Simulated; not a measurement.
# Pt4As4Se4, a composed functional: a self-consistent calculation at fixed positions

Program: an electronic-structure code (development build), plane waves with its own PAW datasets. The cell is a known structure type with other elements put in, then strained and with its atoms displaced. It was generated, and needn't be a real material.

## Input

Lengths are in Å, energies in eV and positions fractional. Keys for the starting density, mixing and convergence are left out.

```yaml
crystal:
  lattice:
    - [6.10287, 0.06971, -0.053906]
    - [0.06971, 6.015273, 0.076588]
    - [-0.053906, 0.076588, 5.97819]
  atoms:
    - { symbol: Pt, position: [0.969164, 0.958435, 0.017898] }
    - { symbol: Pt, position: [0.538021, 0.981678, 0.475243] }
    - { symbol: Pt, position: [0.458688, 0.514268, 0.023443] }
    - { symbol: Pt, position: [0.005042, 0.491678, 0.527455] }
    - { symbol: As, position: [0.606622, 0.626256, 0.63882] }
    - { symbol: As, position: [0.884622, 0.367112, 0.152679] }
    - { symbol: As, position: [0.138327, 0.854855, 0.374587] }
    - { symbol: As, position: [0.391633, 0.163727, 0.889662] }
    - { symbol: Se, position: [0.390611, 0.377534, 0.400012] }
    - { symbol: Se, position: [0.09754, 0.639495, 0.876656] }
    - { symbol: Se, position: [0.850997, 0.097459, 0.610297] }
    - { symbol: Se, position: [0.626394, 0.863051, 0.104467] }
kpoints:
  mp_grid: { grid: [3, 3, 3], shift: [0.5, 0.0, 0.0] }
magnetization:
  spin_polarized: false
scf:
  occupations: { method: fermi_dirac }
  lower_state_search: "off"
hamiltonian:
  pseudopotentials: { kind: paw }
  xc: { exchange: r2scan, correlation: pbe }
basis:
  ecutwfc: 500
```

## Result

- Free energy: -91506.8734 eV per cell, -7625.5728 eV per atom (its zero depends on the PAW datasets)
- Energy extrapolated to zero smearing: -91506.7843 eV per cell
- Valence electrons: 196
- k-points at the start of the run: 14
- Spin: not polarised

Electrons near each atom are the smooth valence density's integral over a sphere (radii in Å: Pt 1.40, As 1.40, Se 1.40). The spheres may overlap, only waves up to 11 Å⁻¹ are summed, and the values aren't ionic charges.

| Atom | Electrons |
|---|---|
| Pt 1 | 17.42 |
| Pt 2 | 17.43 |
| Pt 3 | 17.35 |
| Pt 4 | 17.21 |
| As 5 | 14.23 |
| As 6 | 14.00 |
| As 7 | 14.14 |
| As 8 | 14.08 |
| Se 9 | 15.28 |
| Se 10 | 15.55 |
| Se 11 | 15.40 |
| Se 12 | 15.57 |

Long-wave Fourier components of the smooth valence density, as its integral over the cell times exp(-iG·r), in electrons:

| h k l | d, Å | Re | Im |
|---|---|---|---|
| 1 0 0 | 6.101 | -2.42 | 5.17 |
| 0 1 0 | 6.013 | -2.17 | 8.81 |
| 0 0 1 | 5.976 | -0.94 | -3.41 |
| 1 1 0 | 4.333 | 0.10 | 19.6 |
| 1 0 -1 | 4.309 | 2.14 | -5.21 |
| 0 1 1 | 4.294 | -0.87 | 2.75 |
| 1 -1 0 | 4.233 | 0.95 | 10.2 |
| 1 0 1 | 4.231 | -0.09 | -0.10 |
| 0 1 -1 | 4.185 | 1.23 | 10.2 |
| 1 1 1 | 3.518 | 5.36 | 1.16 |
| 1 -1 -1 | 3.506 | 18.0 | -5.10 |
| 1 1 -1 | 3.499 | 16.6 | 8.46 |
| 1 -1 1 | 3.405 | 20.5 | -2.95 |
| 2 0 0 | 3.050 | 46.9 | 3.94 |

This state isn't known to be the ground state.
